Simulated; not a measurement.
# Co4N8C4, a composed functional: a self-consistent calculation at fixed positions

Program: an electronic-structure code (development build), plane waves with its own PAW datasets. The cell is a slab in vacuum. It was generated, and needn't be a real material.

## Input

Lengths are in Å, energies in eV and positions fractional. Keys for the starting density, mixing and convergence are left out.

```yaml
crystal:
  lattice:
    - [3.259286, 0.0, 0.0]
    - [0.018144, -9.307614, 0.0]
    - [0.0, 0.0, 21.76587526]
  atoms:
    - { symbol: Co, position: [0.425485, 0.502981, 0.47870394], spin: 3.0 }
    - { symbol: Co, position: [0.920597, 0.502074, 0.60929034], spin: -3.0 }
    - { symbol: Co, position: [0.410839, 0.00679, 0.47766795], spin: 3.0 }
    - { symbol: Co, position: [0.913419, 0.007779, 0.60948044], spin: -3.0 }
    - { symbol: "N", position: [0.91068, 0.377663, 0.4366997] }
    - { symbol: "N", position: [0.424598, 0.381982, 0.56398084] }
    - { symbol: "N", position: [0.413303, 0.887661, 0.393066] }
    - { symbol: "N", position: [0.92058, 0.887349, 0.52107241] }
    - { symbol: "N", position: [0.914822, 0.121132, 0.43475073] }
    - { symbol: "N", position: [0.419268, 0.12218, 0.56392573] }
    - { symbol: "N", position: [0.420708, 0.616376, 0.39051956] }
    - { symbol: "N", position: [0.921099, 0.625669, 0.51939502] }
    - { symbol: C, position: [0.92302, 0.254679, 0.43298947] }
    - { symbol: C, position: [0.415526, 0.258423, 0.56366294] }
    - { symbol: C, position: [0.41742, 0.752966, 0.39085264] }
    - { symbol: C, position: [0.928497, 0.751198, 0.51920731] }
kpoints:
  mp_grid: { grid: [6, 2, 1], shift: [0.0, 0.0, 0.0] }
magnetization:
  spin_polarized: true
scf:
  occupations: { method: fermi_dirac, width: 0.0131 }
hamiltonian:
  pseudopotentials: { kind: paw }
  xc: { exchange: { pbe: 0.24, rpw86: 0.76 }, correlation: pbe }
efield:
  axis: 3
  dipole_correction: true
  amplitude: 0.188
basis:
  ecutwfc: 420
```

## Result

- Free energy: -24687.1195 eV per cell, -1542.9450 eV per atom (its zero depends on the PAW datasets)
- Energy extrapolated to zero smearing: -24687.1165 eV per cell
- Valence electrons: 124
- k-points at the start of the run: 8
- Spin: collinear
- Total spin moment of the cell: about -0.8 μB

Electrons near each atom are the smooth valence density's integral over a sphere (radii in Å: Co 1.39, N 1.02, C 1.06). The spheres may overlap, only waves up to 11 Å⁻¹ are summed, and the values aren't ionic charges. The spin moments are the program's own, from other spheres that don't overlap.

| Atom | Electrons | Spin moment, μB |
|---|---|---|
| Co 1 | 16.27 | 2.17 |
| Co 2 | 16.00 | -1.90 |
| Co 3 | 16.40 | 0.70 |
| Co 4 | 16.02 | -1.98 |
| N 5 | 5.44 | 0.02 |
| N 6 | 5.51 | -0.02 |
| N 7 | 5.07 | 0.16 |
| N 8 | 5.23 | -0.02 |
| N 9 | 5.21 | 0.01 |
| N 10 | 5.25 | -0.04 |
| N 11 | 5.03 | 0.19 |
| N 12 | 5.46 | 0.00 |
| C 13 | 5.47 | 0.01 |
| C 14 | 5.38 | 0.00 |
| C 15 | 4.99 | -0.02 |
| C 16 | 5.30 | 0.01 |

Long-wave Fourier components of the smooth valence density, as the integral over the cell of the density times exp(-iG·r), in electrons:

| h k l | d, Å | Re | Im |
|---|---|---|---|
| 0 0 1 | 21.766 | -110 | 9.53 |
| 0 0 2 | 10.883 | 72.6 | -13.3 |
| 0 1 0 | 9.308 | 0.08 | -1.36 |
| 0 1 1 | 8.558 | 5.13 | 1.66 |
| 0 1 -1 | 8.558 | -5.27 | 2.07 |
| 0 0 3 | 7.255 | -29.2 | 8.56 |
| 0 1 2 | 7.074 | -7.27 | -2.27 |
| 0 1 -2 | 7.074 | 7.35 | -3.04 |
| 0 1 3 | 5.722 | 5.02 | 1.60 |
| 0 1 -3 | 5.722 | -4.92 | 2.62 |
| 0 0 4 | 5.441 | -3.89 | 2.99 |
| 0 1 4 | 4.698 | 0.57 | 1.52 |
| 0 1 -4 | 4.698 | -0.96 | 0.47 |
| 0 2 0 | 4.654 | 49.5 | -3.09 |

A later search on this cell and these settings reached a state 4.4 meV per atom lower, so the state above isn't the ground state.
